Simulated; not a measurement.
# F10Ag2B2, PBEsol: a self-consistent calculation at fixed positions

Program: an electronic-structure code (development build), plane waves with its own PAW datasets. The cell is strained, with displaced atoms. It was generated, and needn't be a real material.

## Input

Lengths are in Å, energies in eV and positions fractional. Keys for the starting density, mixing and convergence are left out.

```yaml
crystal:
  lattice:
    - [6.394101, -0.016445, -0.018281]
    - [-0.016445, 6.546628, 0.069013]
    - [-0.010946, 0.041324, 4.01585]
  atoms:
    - { symbol: F, position: [0.355176, 0.593326, 0.277148] }
    - { symbol: F, position: [0.902593, 0.344873, 0.166454] }
    - { symbol: F, position: [0.180622, 0.905212, 0.194205] }
    - { symbol: F, position: [0.587259, 0.203496, 0.222821] }
    - { symbol: F, position: [0.685619, 0.400995, 0.8383] }
    - { symbol: F, position: [0.084068, 0.677468, 0.772433] }
    - { symbol: F, position: [0.823354, 0.081074, 0.781856] }
    - { symbol: F, position: [0.418609, 0.800978, 0.797411] }
    - { symbol: F, position: [0.256876, 0.247154, 0.719967] }
    - { symbol: F, position: [0.766938, 0.765052, 0.297037] }
    - { symbol: Ag, position: [0.253732, 0.252532, 0.21633] }
    - { symbol: Ag, position: [0.765777, 0.770357, 0.792925] }
    - { symbol: B, position: [0.260316, 0.745413, 0.984347] }
    - { symbol: B, position: [0.759047, 0.259569, 0.028088] }
kpoints:
  mp_grid: { grid: [3, 3, 5], shift: [0.0, 0.0, 0.0] }
magnetization:
  spin_polarized: false
scf:
  occupations: { method: fermi_dirac }
  lower_state_search: "off"
hamiltonian:
  pseudopotentials: { kind: paw }
  xc: pbesol
basis:
  ecutwfc: 420
```

## Result

- Free energy: -23352.8926 eV per cell, -1668.0638 eV per atom (its zero depends on the PAW datasets)
- Energy extrapolated to zero smearing: -23352.8319 eV per cell
- Valence electrons: 114
- k-points at the start of the run: 23
- Spin: not polarised

Electrons near each atom are the smooth valence density's integral over a sphere (radii in Å: F 0.96, Ag 1.40, B 1.15). The spheres may overlap, only waves up to 11 Å⁻¹ are summed, and the values aren't ionic charges.

| Atom | Electrons |
|---|---|
| F 1 | 6.68 |
| F 2 | 6.98 |
| F 3 | 6.78 |
| F 4 | 6.85 |
| F 5 | 6.94 |
| F 6 | 6.77 |
| F 7 | 6.74 |
| F 8 | 6.88 |
| F 9 | 6.68 |
| F 10 | 6.68 |
| Ag 11 | 18.03 |
| Ag 12 | 18.14 |
| B 13 | 5.26 |
| B 14 | 7.35 |

Long-wave Fourier components of the smooth valence density, as its integral over the cell times exp(-iG·r), in electrons:

| h k l | d, Å | Re | Im |
|---|---|---|---|
| 0 1 0 | 6.545 | 0.14 | 0.50 |
| 1 0 0 | 6.394 | 0.42 | 1.38 |
| 1 -1 0 | 4.585 | 17.3 | -1.02 |
| 1 1 0 | 4.562 | -14.0 | 4.24 |
| 0 0 1 | 4.015 | 19.4 | -0.21 |
| 0 1 1 | 3.455 | -23.6 | 0.43 |
| 1 0 -1 | 3.409 | 24.0 | 0.46 |
| 1 0 1 | 3.392 | -20.6 | 7.39 |
| 0 1 -1 | 3.391 | 23.3 | -5.70 |
| 0 2 0 | 3.273 | -45.4 | 6.41 |
| 2 0 0 | 3.197 | -41.4 | 6.83 |
| 1 -1 -1 | 3.049 | -1.75 | -2.56 |
| 1 1 1 | 3.030 | 0.87 | -5.49 |
| 1 1 -1 | 2.998 | 6.18 | -3.47 |

This state isn't known to be the ground state.
